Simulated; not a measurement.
# B5Os3YCa, r2SCAN: a self-consistent calculation at fixed positions

Program: an electronic-structure code (development build), plane waves with its own PAW datasets. The cell is a crystal's, with a point defect. It was generated, and needn't be a real material.

## Input

Lengths are in Å, energies in eV and positions fractional. Keys for the starting density, mixing and convergence are left out.

```yaml
crystal:
  lattice:
    - [0.003924, 4.06776, 0.046353]
    - [0.596489, -1.974143, 5.09812]
    - [6.645417, -2.027463, 0.013421]
  atoms:
    - { symbol: B, position: [0.423753, 0.998287, 0.306879] }
    - { symbol: B, position: [0.104345, 0.016997, 0.705463] }
    - { symbol: B, position: [0.475476, 0.991374, 0.902389] }
    - { symbol: B, position: [0.587706, 0.001801, 0.10658] }
    - { symbol: B, position: [0.695697, 0.511262, 0.496608] }
    - { symbol: Os, position: [0.863629, 0.863796, 0.393686] }
    - { symbol: Os, position: [0.617162, 0.144983, 0.605985] }
    - { symbol: Os, position: [0.010466, 0.987141, 0.981991] }
    - { symbol: "Y", position: [0.03545, 0.444041, 0.210717] }
    - { symbol: Ca, position: [0.337886, 0.557153, 0.741092] }
kpoints:
  mp_grid: { grid: [5, 4, 3], shift: [0.5, 0.0, 0.0] }
magnetization:
  spin_polarized: false
scf:
  occupations: { method: gaussian, width: 0.2851 }
  lower_state_search: "off"
hamiltonian:
  pseudopotentials: { kind: paw }
  xc: r2scan
basis:
  ecutwfc: 500
```

## Result

- Free energy: -40659.4469 eV per cell, -4065.9447 eV per atom (its zero depends on the PAW datasets)
- Energy extrapolated to zero smearing: -40659.4096 eV per cell
- Valence electrons: 84
- k-points at the start of the run: 31
- Spin: not polarised

Electrons near each atom are the smooth valence density's integral over a sphere (radii in Å: B 1.15, Os 1.40, Y 1.40, Ca 1.40). The spheres may overlap, only waves up to 11 Å⁻¹ are summed, and the values aren't ionic charges.

| Atom | Electrons |
|---|---|
| B 1 | 3.19 |
| B 2 | 3.29 |
| B 3 | 3.91 |
| B 4 | 3.90 |
| B 5 | 3.46 |
| Os 6 | 15.43 |
| Os 7 | 15.31 |
| Os 8 | 15.39 |
| Y 9 | 8.81 |
| Ca 10 | 8.57 |

Long-wave Fourier components of the smooth valence density, as its integral over the cell times exp(-iG·r), in electrons:

| h k l | d, Å | Re | Im |
|---|---|---|---|
| 0 0 1 | 6.598 | -6.57 | 1.24 |
| 0 1 0 | 5.117 | 21.5 | 0.64 |
| 0 1 1 | 4.305 | 9.62 | 1.41 |
| 0 1 -1 | 3.825 | -3.48 | -0.14 |
| 1 0 0 | 3.704 | 8.67 | 8.47 |
| 1 -1 -1 | 3.651 | 6.75 | 5.97 |
| 1 0 -1 | 3.618 | 5.37 | 1.24 |
| 1 -1 0 | 3.565 | 4.10 | 3.64 |
| 0 0 2 | 3.299 | 3.29 | -0.93 |
| 1 0 1 | 2.945 | 14.5 | -23.4 |
| 0 1 2 | 2.940 | 3.69 | 5.77 |
| 1 -1 -2 | 2.920 | 9.41 | -29.0 |
| 1 0 -2 | 2.818 | 6.42 | 0.08 |
| 1 -1 1 | 2.792 | 3.86 | -0.19 |

This state isn't known to be the ground state.
